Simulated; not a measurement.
# KC2N2S2, PBEsol: a self-consistent calculation at fixed positions

Program: an electronic-structure code (development build), plane waves with its own PAW datasets. The cell is a known structure type with other elements put in, at an estimated volume. It was generated, and needn't be a real material.

## Input

Lengths are in Å, energies in eV and positions fractional. Keys for the starting density, mixing and convergence are left out.

```yaml
crystal:
  lattice:
    - [0.0, 4.15059, 0.0]
    - [5.895347, -2.075295, 0.0]
    - [1.775093, 0.0, -6.607192]
  atoms:
    - { symbol: K, position: [0.0, 0.0, 0.0] }
    - { symbol: C, position: [0.75861, 0.51722, 0.778] }
    - { symbol: C, position: [0.24139, 0.48278, 0.222] }
    - { symbol: "N", position: [0.85963, 0.71926, 0.82342] }
    - { symbol: "N", position: [0.14037, 0.28074, 0.17658] }
    - { symbol: S, position: [0.6103, 0.2206, 0.7332] }
    - { symbol: S, position: [0.3897, 0.7794, 0.2668] }
kpoints:
  mp_grid: { grid: [5, 3, 3], shift: [0.0, 0.5, 0.0] }
magnetization:
  spin_polarized: false
scf:
  occupations: { method: fermi_dirac }
  lower_state_search: "off"
hamiltonian:
  pseudopotentials: { kind: paw }
  xc: pbesol
basis:
  ecutwfc: 420
```

## Result

- Free energy: -4531.4875 eV per cell, -647.3554 eV per atom (its zero depends on the PAW datasets)
- Energy extrapolated to zero smearing: -4531.3912 eV per cell
- Valence electrons: 39
- k-points at the start of the run: 23
- Spin: not polarised

Electrons near each atom are the smooth valence density's integral over a sphere (radii in Å: K 1.40, C 1.06, N 1.02, S 1.32). The spheres may overlap, only waves up to 11 Å⁻¹ are summed, and the values aren't ionic charges.

| Atom | Electrons |
|---|---|
| K 1 | 8.12 |
| C 2 | 4.08 |
| C 3 | 4.08 |
| N 4 | 4.94 |
| N 5 | 4.94 |
| S 6 | 5.20 |
| S 7 | 5.20 |

Long-wave Fourier components of the smooth valence density, as its integral over the cell times exp(-iG·r), in electrons:

| h k l | d, Å | Re | Im |
|---|---|---|---|
| 0 0 1 | 6.607 | 12.0 | 0.00 |
| 0 1 0 | 5.694 | 0.79 | 0.00 |
| 0 1 1 | 5.002 | 5.29 | 0.00 |
| 1 0 0 | 3.900 | 6.09 | 0.00 |
| 1 -1 0 | 3.900 | 6.09 | 0.00 |
| 0 1 -1 | 3.848 | 4.98 | 0.00 |
| 1 0 1 | 3.497 | -5.68 | 0.00 |
| 1 -1 -1 | 3.497 | -5.68 | 0.00 |
| 0 0 2 | 3.304 | -8.89 | 0.00 |
| 0 1 2 | 3.246 | 2.72 | 0.00 |
| 1 0 -1 | 3.235 | 20.9 | 0.00 |
| 1 -1 1 | 3.235 | 20.9 | 0.00 |
| 0 2 1 | 2.902 | 8.36 | 0.00 |
| 0 2 0 | 2.847 | -1.70 | 0.00 |

This state isn't known to be the ground state.
